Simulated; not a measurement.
# Ga4Sr4Sn4, r2SCAN: a self-consistent calculation at fixed positions

Program: an electronic-structure code (development build), plane waves with its own PAW datasets. The cell is strained, with displaced atoms. It was generated, and needn't be a real material.

## Input

Lengths are in Å, energies in eV and positions fractional. Keys for the starting density, mixing and convergence are left out.

```yaml
crystal:
  lattice:
    - [4.453288, -0.019464, 0.012321]
    - [-2.2435, 3.901561, 0.008343]
    - [0.050517, 0.068665, 18.374893]
  atoms:
    - { symbol: Ga, position: [0.377751, 0.694971, 0.165253] }
    - { symbol: Ga, position: [0.658526, 0.337046, 0.663193] }
    - { symbol: Ga, position: [0.324892, 0.664332, 0.344505] }
    - { symbol: Ga, position: [0.675089, 0.357882, 0.841852] }
    - { symbol: Sr, position: [0.033757, 3.9e-05, 0.994881] }
    - { symbol: Sr, position: [0.018377, 0.011325, 0.503431] }
    - { symbol: Sn, position: [0.333645, 0.697906, 0.621693] }
    - { symbol: Sn, position: [0.649646, 0.326242, 0.122969] }
    - { symbol: Sn, position: [0.311141, 0.666899, 0.886601] }
    - { symbol: Sn, position: [0.671436, 0.349447, 0.378761] }
    - { symbol: Sr, position: [0.984206, 0.992101, 0.243724] }
    - { symbol: Sr, position: [0.005084, 0.008132, 0.747767] }
kpoints:
  mp_grid: { grid: [5, 5, 1], shift: [0.5, 0.0, 0.5] }
magnetization:
  spin_polarized: false
scf:
  occupations: { method: fermi_dirac }
  lower_state_search: "off"
hamiltonian:
  pseudopotentials: { kind: paw }
  xc: r2scan
basis:
  ecutwfc: 500
```

## Result

- Free energy: -53542.8436 eV per cell, -4461.9036 eV per atom (its zero depends on the PAW datasets)
- Energy extrapolated to zero smearing: -53542.8040 eV per cell
- Valence electrons: 148
- k-points at the start of the run: 13
- Spin: not polarised

Electrons near each atom are the smooth valence density's integral over a sphere (radii in Å: Ga 1.40, Sr 1.40, Sn 1.40). The spheres may overlap, only waves up to 11 Å⁻¹ are summed, and the values aren't ionic charges.

| Atom | Electrons |
|---|---|
| Ga 1 | 12.16 |
| Ga 2 | 12.13 |
| Ga 3 | 12.09 |
| Ga 4 | 12.08 |
| Sr 5 | 8.03 |
| Sr 6 | 8.00 |
| Sn 7 | 12.43 |
| Sn 8 | 12.43 |
| Sn 9 | 12.43 |
| Sn 10 | 12.41 |
| Sr 11 | 8.19 |
| Sr 12 | 8.17 |

Long-wave Fourier components of the smooth valence density, as its integral over the cell times exp(-iG·r), in electrons:

| h k l | d, Å | Re | Im |
|---|---|---|---|
| 0 0 1 | 18.374 | 0.31 | -0.03 |
| 0 0 2 | 9.187 | -18.1 | 0.07 |
| 0 0 3 | 6.125 | 0.44 | 2.36 |
| 0 0 4 | 4.594 | -42.9 | 7.00 |
| 0 1 0 | 3.892 | -15.4 | 2.44 |
| 1 -1 0 | 3.880 | -16.3 | -4.22 |
| 1 0 0 | 3.851 | -18.1 | -1.09 |
| 0 1 1 | 3.813 | 6.84 | -0.72 |
| 0 1 -1 | 3.801 | -6.69 | 0.35 |
| 1 -1 1 | 3.797 | 9.78 | -2.04 |
| 1 -1 -1 | 3.795 | -7.75 | 0.47 |
| 1 0 1 | 3.775 | -5.24 | 3.43 |
| 1 0 -1 | 3.762 | 3.85 | -3.13 |
| 0 0 5 | 3.675 | 1.14 | 3.83 |

This state isn't known to be the ground state.
